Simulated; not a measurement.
# Sm3Pd3Hg3, a composed functional +U: a self-consistent calculation at fixed positions

Program: an electronic-structure code (development build), plane waves with its own PAW datasets. The cell is strained, with displaced atoms. It was generated, and needn't be a real material.

## Input

Lengths are in Å, energies in eV and positions fractional. Keys for the starting density, mixing and convergence are left out.

```yaml
crystal:
  lattice:
    - [3.826305, 6.64132, 0.022777]
    - [-3.91799, 6.694254, -0.115048]
    - [0.068904, -0.026633, 3.89333]
  atoms:
    - { symbol: Sm, position: [0.588753, 0.413287, 0.493712] }
    - { symbol: Sm, position: [0.395989, 0.003431, 0.512133] }
    - { symbol: Sm, position: [0.011819, 0.609233, 0.497343] }
    - { symbol: Pd, position: [0.995284, 0.006448, 0.487222] }
    - { symbol: Pd, position: [0.328682, 0.342049, 0.010437] }
    - { symbol: Pd, position: [0.668763, 0.67689, 0.008292] }
    - { symbol: Hg, position: [0.2605, 0.731036, 0.005354] }
    - { symbol: Hg, position: [0.742621, 0.009168, 0.997878] }
    - { symbol: Hg, position: [0.00287, 0.262524, 0.987658] }
kpoints:
  mp_grid: { grid: [3, 3, 5], shift: [0.0, 0.5, 0.5] }
magnetization:
  spin_polarized: false
scf:
  occupations: { method: cold, width: 0.054 }
hamiltonian:
  pseudopotentials: { kind: paw }
  xc: { exchange: { b88: 0.37, rpw86: 0.63 }, correlation: lda }
  hubbard:
    projectors: all-electron-ortho-atomic
    sites:
      - { species: Pd, l: d, u_eff: 1.21 }
      - { species: Sm, l: f, u_eff: 2.63 }
basis:
  ecutwfc: 420
```

## Result

- Free energy: -88187.7905 eV per cell, -9798.6434 eV per atom (its zero depends on the PAW datasets)
- Energy extrapolated to zero smearing: -88187.7901 eV per cell
- Valence electrons: 162
- k-points at the start of the run: 23
- Spin: not polarised

Electrons near each atom are the smooth valence density's integral over a sphere (radii in Å: Sm 1.40, Pd 1.40, Hg 1.40). The spheres may overlap, only waves up to 11 Å⁻¹ are summed, and the values aren't ionic charges.

| Atom | Electrons |
|---|---|
| Sm 1 | 13.82 |
| Sm 2 | 13.81 |
| Sm 3 | 13.83 |
| Pd 4 | 17.46 |
| Pd 5 | 17.47 |
| Pd 6 | 17.41 |
| Hg 7 | 18.78 |
| Hg 8 | 18.75 |
| Hg 9 | 18.73 |

Eigenvalues of the Hubbard occupation matrices (for one spin):

- Sm 1 4f: 0.00 0.00 0.01 0.01 0.95 0.96 0.98
- Sm 2 4f: 0.00 0.00 0.01 0.01 0.95 0.96 0.98
- Sm 3 4f: 0.00 0.01 0.01 0.01 0.95 0.96 0.98
- Pd 4 4d: 0.94 0.95 0.96 0.96 0.98
- Pd 5 4d: 0.94 0.95 0.95 0.95 0.95
- Pd 6 4d: 0.94 0.95 0.95 0.95 0.95

Long-wave Fourier components of the smooth valence density, as its integral over the cell times exp(-iG·r), in electrons:

| h k l | d, Å | Re | Im |
|---|---|---|---|
| 0 1 0 | 6.733 | 5.91 | 0.50 |
| 1 1 0 | 6.667 | 8.42 | 2.93 |
| 1 0 0 | 6.656 | 7.70 | -2.05 |
| 0 0 1 | 3.891 | 26.4 | -1.67 |
| 1 2 0 | 3.877 | 8.36 | 6.14 |
| 1 -1 0 | 3.870 | 12.0 | 12.9 |
| 2 1 0 | 3.832 | 11.4 | -7.14 |
| 0 1 -1 | 3.425 | -9.69 | -1.55 |
| 1 0 1 | 3.394 | -6.86 | 1.15 |
| 1 1 -1 | 3.380 | -10.1 | 2.46 |
| 0 2 0 | 3.367 | 2.73 | -3.49 |
| 1 1 1 | 3.341 | -6.82 | -0.86 |
| 2 2 0 | 3.333 | 0.80 | 4.59 |
| 2 0 0 | 3.328 | 1.91 | -0.24 |

This state isn't known to be the ground state.
